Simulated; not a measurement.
# Ag4O6N2, r2SCAN with spin-orbit coupling: a self-consistent calculation at fixed positions

Program: an electronic-structure code (development build), plane waves with its own PAW datasets. The cell is a known structure type with other elements put in, at an estimated volume. It was generated, and needn't be a real material.

## Input

Lengths are in Å, energies in eV and positions fractional. Keys for the starting density, mixing and convergence are left out.

```yaml
crystal:
  lattice:
    - [4.865954, 0.0, 0.0]
    - [0.0, 9.576165, 0.0]
    - [-0.11224, 0.0, 3.260991]
  atoms:
    - { symbol: Ag, position: [0.21142, 0.07801, 0.21877] }
    - { symbol: Ag, position: [0.78858, 0.57801, 0.78123] }
    - { symbol: Ag, position: [0.78858, 0.92199, 0.78123] }
    - { symbol: Ag, position: [0.21142, 0.42199, 0.21877] }
    - { symbol: O, position: [0.97811, 0.25, 0.89] }
    - { symbol: O, position: [0.02189, 0.75, 0.11] }
    - { symbol: O, position: [0.38895, 0.63624, 0.33011] }
    - { symbol: O, position: [0.61105, 0.13624, 0.66989] }
    - { symbol: O, position: [0.61105, 0.36376, 0.66989] }
    - { symbol: O, position: [0.38895, 0.86376, 0.33011] }
    - { symbol: "N", position: [0.26655, 0.75, 0.26433] }
    - { symbol: "N", position: [0.73345, 0.25, 0.73567] }
kpoints:
  mp_grid: { grid: [4, 2, 6], shift: [0.5, 0.5, 0.0] }
magnetization:
  noncollinear: true
  spin_orbit: true
scf:
  occupations: { method: fermi_dirac, width: 0.0134 }
hamiltonian:
  pseudopotentials: { kind: paw_fr }
  xc: r2scan
basis:
  ecutwfc: 500
```

## Result

- Free energy: -34549.8870 eV per cell, -2879.1573 eV per atom (its zero depends on the PAW datasets)
- Energy extrapolated to zero smearing: -34549.8852 eV per cell
- Valence electrons: 122
- k-points at the start of the run: 12
- Spin: spinor wavefunctions, with every site's spin moment under 0.01 μB

Electrons near each atom are the smooth valence density's integral over a sphere (radii in Å: Ag 1.40, O 0.95, N 1.02). The spheres may overlap, only waves up to 11 Å⁻¹ are summed, and the values aren't ionic charges.

| Atom | Electrons |
|---|---|
| Ag 1 | 17.96 |
| Ag 2 | 17.96 |
| Ag 3 | 17.96 |
| Ag 4 | 17.96 |
| O 5 | 5.98 |
| O 6 | 5.98 |
| O 7 | 6.00 |
| O 8 | 6.00 |
| O 9 | 6.00 |
| O 10 | 6.00 |
| N 11 | 6.68 |
| N 12 | 6.68 |

Long-wave Fourier components of the smooth valence density, as its integral over the cell times exp(-iG·r), in electrons:

| h k l | d, Å | Re | Im |
|---|---|---|---|
| 1 0 0 | 4.863 | 8.91 | 0.00 |
| 0 2 0 | 4.788 | 14.1 | 0.00 |
| 1 1 0 | 4.336 | -9.20 | 0.00 |
| 1 -1 0 | 4.336 | 9.20 | 0.00 |
| 1 2 0 | 3.412 | 0.86 | 0.00 |
| 1 -2 0 | 3.412 | 0.86 | 0.00 |
| 0 0 1 | 3.261 | 8.05 | 0.00 |
| 0 1 1 | 3.087 | -0.26 | 0.00 |
| 0 1 -1 | 3.087 | 0.26 | 0.00 |
| 1 0 -1 | 2.753 | 75.2 | 0.00 |
| 0 2 1 | 2.695 | 0.55 | 0.00 |
| 0 2 -1 | 2.695 | 0.55 | 0.00 |
| 1 3 0 | 2.668 | -45.3 | 0.00 |
| 1 -3 0 | 2.668 | 45.3 | 0.00 |

A later search on this cell and these settings reached a state 3.5 meV per atom lower, so the state above isn't the ground state.
